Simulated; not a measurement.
# VPbF6, r2SCAN: a self-consistent calculation at fixed positions

Program: an electronic-structure code (development build), plane waves with its own PAW datasets. The cell is a known structure type with other elements put in, at an estimated volume. It was generated, and needn't be a real material.

## Input

Lengths are in Å, energies in eV and positions fractional. Keys for the starting density, mixing and convergence are left out.

```yaml
crystal:
  lattice:
    - [2.58155455, 4.47137999, 0.0]
    - [-2.58155455, 4.47137999, 0.0]
    - [-2.58155455, 1.49045637, 4.5763142]
  atoms:
    - { symbol: V, position: [0.0, 0.0, 0.0], spin: 2.0 }
    - { symbol: Pb, position: [0.5, 0.0, 0.5] }
    - { symbol: F, position: [0.239, 0.859, 0.76] }
    - { symbol: F, position: [0.902, 0.479, 0.76] }
    - { symbol: F, position: [0.619, 0.142, 0.76] }
    - { symbol: F, position: [0.761, 0.141, 0.24] }
    - { symbol: F, position: [0.098, 0.521, 0.24] }
    - { symbol: F, position: [0.381, 0.858, 0.24] }
kpoints:
  mp_grid: { grid: [4, 5, 4], shift: [0.0, 0.0, 0.5] }
magnetization:
  spin_polarized: true
scf:
  occupations: { method: fermi_dirac, width: 0.012 }
hamiltonian:
  pseudopotentials: { kind: paw }
  xc: r2scan
basis:
  ecutwfc: 500
```

## Result

- Free energy: -19699.6539 eV per cell, -2462.4567 eV per atom (its zero depends on the PAW datasets)
- Energy extrapolated to zero smearing: -19699.6535 eV per cell
- Valence electrons: 69
- k-points at the start of the run: 40
- Spin: collinear
- Total spin moment of the cell: about 1.1 μB

Electrons near each atom are the smooth valence density's integral over a sphere (radii in Å: V 1.40, Pb 1.40, F 0.96). The spheres may overlap, only waves up to 11 Å⁻¹ are summed, and the values aren't ionic charges. The spin moments are the program's own, from other spheres that don't overlap.

| Atom | Electrons | Spin moment, μB |
|---|---|---|
| V 1 | 12.83 | 1.42 |
| Pb 2 | 12.30 | -0.13 |
| F 3 | 6.78 | -0.06 |
| F 4 | 6.78 | -0.05 |
| F 5 | 6.78 | -0.05 |
| F 6 | 6.78 | -0.06 |
| F 7 | 6.78 | -0.05 |
| F 8 | 6.78 | -0.05 |

Long-wave Fourier components of the smooth valence density, as its integral over the cell times exp(-iG·r), in electrons:

| h k l | d, Å | Re | Im |
|---|---|---|---|
| 0 0 1 | 4.576 | 2.47 | 0.00 |
| 0 1 1 | 4.252 | 2.04 | 0.00 |
| 1 0 0 | 4.252 | 2.04 | 0.00 |
| 1 1 0 | 4.252 | 2.04 | 0.00 |
| 1 0 -1 | 3.747 | 21.4 | 0.00 |
| 1 1 1 | 3.747 | 21.4 | 0.00 |
| 0 1 0 | 3.747 | 21.4 | 0.00 |
| 0 1 2 | 2.723 | 11.8 | 0.00 |
| 1 0 1 | 2.723 | 11.8 | 0.00 |
| 1 1 -1 | 2.723 | 11.8 | 0.00 |
| 2 1 0 | 2.582 | -0.91 | 0.00 |
| 1 2 1 | 2.582 | -0.91 | 0.00 |
| 1 -1 -1 | 2.582 | -0.91 | 0.00 |
| 1 0 -2 | 2.340 | 0.06 | 0.00 |

This state isn't known to be the ground state.
